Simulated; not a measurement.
# RuAs, r2SCAN0: a self-consistent calculation at fixed positions

Program: an electronic-structure code (development build), plane waves with its own PAW datasets. The cell is a known structure type with other elements put in, at an estimated volume. It was generated, and needn't be a real material.

## Input

Lengths are in Å, energies in eV and positions fractional. Keys for the starting density, mixing and convergence are left out.

```yaml
crystal:
  lattice:
    - [0.0, 2.689189, 2.689189]
    - [2.689189, 0.0, 2.689189]
    - [2.689189, 2.689189, 0.0]
  atoms:
    - { symbol: Ru, position: [0.5, 0.5, 0.5] }
    - { symbol: As, position: [0.0, 0.0, 0.0] }
kpoints:
  mp_grid: { grid: [4, 4, 4], shift: [0, 0, 0] }
magnetization:
  spin_polarized: false
scf:
  occupations: { method: methfessel_paxton, width: 0.0254 }
hamiltonian:
  pseudopotentials: { kind: paw }
  xc: r2scan0
basis:
  ecutwfc: 500
```

## Result

The hybrid ran on the mesh above. Its free energy and density were then corrected to a 6×6×6 mesh, by adding the change that an r2SCAN run showed between the two meshes.

- Free energy: -10751.3753 eV per cell, -5375.6876 eV per atom (its zero depends on the PAW datasets)
- Valence electrons: 31
- k-points at the start of the run: 8
- Spin: not polarised

Electrons near each atom are the smooth valence density's integral over a sphere (radii in Å: Ru 1.40, As 1.40). The spheres may overlap, only waves up to 11 Å⁻¹ are summed, and the values aren't ionic charges.

| Atom | Electrons |
|---|---|
| Ru 1 | 14.92 |
| As 2 | 14.00 |

Long-wave Fourier components of the smooth valence density, as its integral over the cell times exp(-iG·r), in electrons:

| h k l | d, Å | Re | Im |
|---|---|---|---|
| 0 0 1 | 3.105 | 0.26 | 0.00 |
| 0 1 0 | 3.105 | 0.26 | 0.00 |
| 1 0 0 | 3.105 | 0.26 | 0.00 |
| 1 1 1 | 3.105 | 0.26 | 0.00 |
| 0 1 1 | 2.689 | 17.8 | 0.00 |
| 1 0 1 | 2.689 | 17.8 | 0.00 |
| 1 1 0 | 2.689 | 17.8 | 0.00 |
| 0 1 -1 | 1.901 | 12.1 | 0.00 |
| 1 0 -1 | 1.901 | 12.1 | 0.00 |
| 1 1 2 | 1.901 | 12.1 | 0.00 |
| 1 -1 0 | 1.901 | 12.1 | 0.00 |
| 1 2 1 | 1.901 | 12.1 | 0.00 |
| 2 1 1 | 1.901 | 12.1 | 0.00 |
| 0 1 2 | 1.622 | 1.84 | 0.00 |

This state isn't known to be the ground state.
